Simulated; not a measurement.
# I6PdRb2, PBE: a self-consistent calculation at fixed positions

Program: an electronic-structure code (development build), plane waves with its own PAW datasets. The cell is strained, with displaced atoms. It was generated, and needn't be a real material.

## Input

Lengths are in Å, energies in eV and positions fractional. Keys for the starting density, mixing and convergence are left out.

```yaml
crystal:
  lattice:
    - [-0.198925, 5.581664, 5.685713]
    - [5.512216, -0.059063, 5.545851]
    - [5.572232, 5.501818, -0.11908]
  atoms:
    - { symbol: I, position: [0.774671, 0.202564, 0.276068] }
    - { symbol: I, position: [0.23866, 0.743818, 0.22524] }
    - { symbol: I, position: [0.25172, 0.77619, 0.725848] }
    - { symbol: I, position: [0.778982, 0.245785, 0.758463] }
    - { symbol: I, position: [0.228565, 0.257616, 0.760391] }
    - { symbol: I, position: [0.756031, 0.723312, 0.253432] }
    - { symbol: Pd, position: [0.997415, 0.000717, 0.994635] }
    - { symbol: Rb, position: [0.235962, 0.264261, 0.234184] }
    - { symbol: Rb, position: [0.733314, 0.752871, 0.750698] }
kpoints:
  mp_grid: { grid: [3, 3, 3], shift: [0.5, 0.0, 0.5] }
magnetization:
  spin_polarized: false
scf:
  occupations: { method: fermi_dirac }
  lower_state_search: "off"
hamiltonian:
  pseudopotentials: { kind: paw }
  xc: pbe
basis:
  ecutwfc: 420
```

## Result

- Free energy: -58591.4980 eV per cell, -6510.1664 eV per atom (its zero depends on the PAW datasets)
- Energy extrapolated to zero smearing: -58591.4367 eV per cell
- Valence electrons: 138
- k-points at the start of the run: 14
- Spin: not polarised

Electrons near each atom are the smooth valence density's integral over a sphere (radii in Å: I 1.40, Pd 1.40, Rb 1.40). The spheres may overlap, only waves up to 11 Å⁻¹ are summed, and the values aren't ionic charges.

| Atom | Electrons |
|---|---|
| I 1 | 15.06 |
| I 2 | 15.09 |
| I 3 | 15.05 |
| I 4 | 15.12 |
| I 5 | 15.05 |
| I 6 | 15.04 |
| Pd 7 | 17.25 |
| Rb 8 | 7.44 |
| Rb 9 | 7.44 |

Long-wave Fourier components of the smooth valence density, as its integral over the cell times exp(-iG·r), in electrons:

| h k l | d, Å | Re | Im |
|---|---|---|---|
| 1 0 0 | 6.659 | 24.7 | -0.01 |
| 0 0 1 | 6.534 | 16.0 | 0.71 |
| 0 1 0 | 6.446 | 19.1 | 0.25 |
| 1 1 1 | 6.354 | 21.8 | 0.84 |
| 1 1 0 | 5.671 | 30.2 | -4.64 |
| 0 1 1 | 5.636 | 30.2 | 1.67 |
| 1 0 1 | 5.570 | 30.5 | -3.41 |
| 1 0 -1 | 4.092 | 0.18 | -2.71 |
| 1 -1 0 | 4.011 | 1.01 | 7.41 |
| 2 1 1 | 3.979 | 1.30 | -1.83 |
| 0 1 -1 | 3.968 | -1.79 | -2.09 |
| 1 1 2 | 3.914 | 1.44 | 1.96 |
| 1 2 1 | 3.909 | 0.23 | -1.69 |
| 2 1 0 | 3.466 | 15.7 | -0.07 |

This state isn't known to be the ground state.
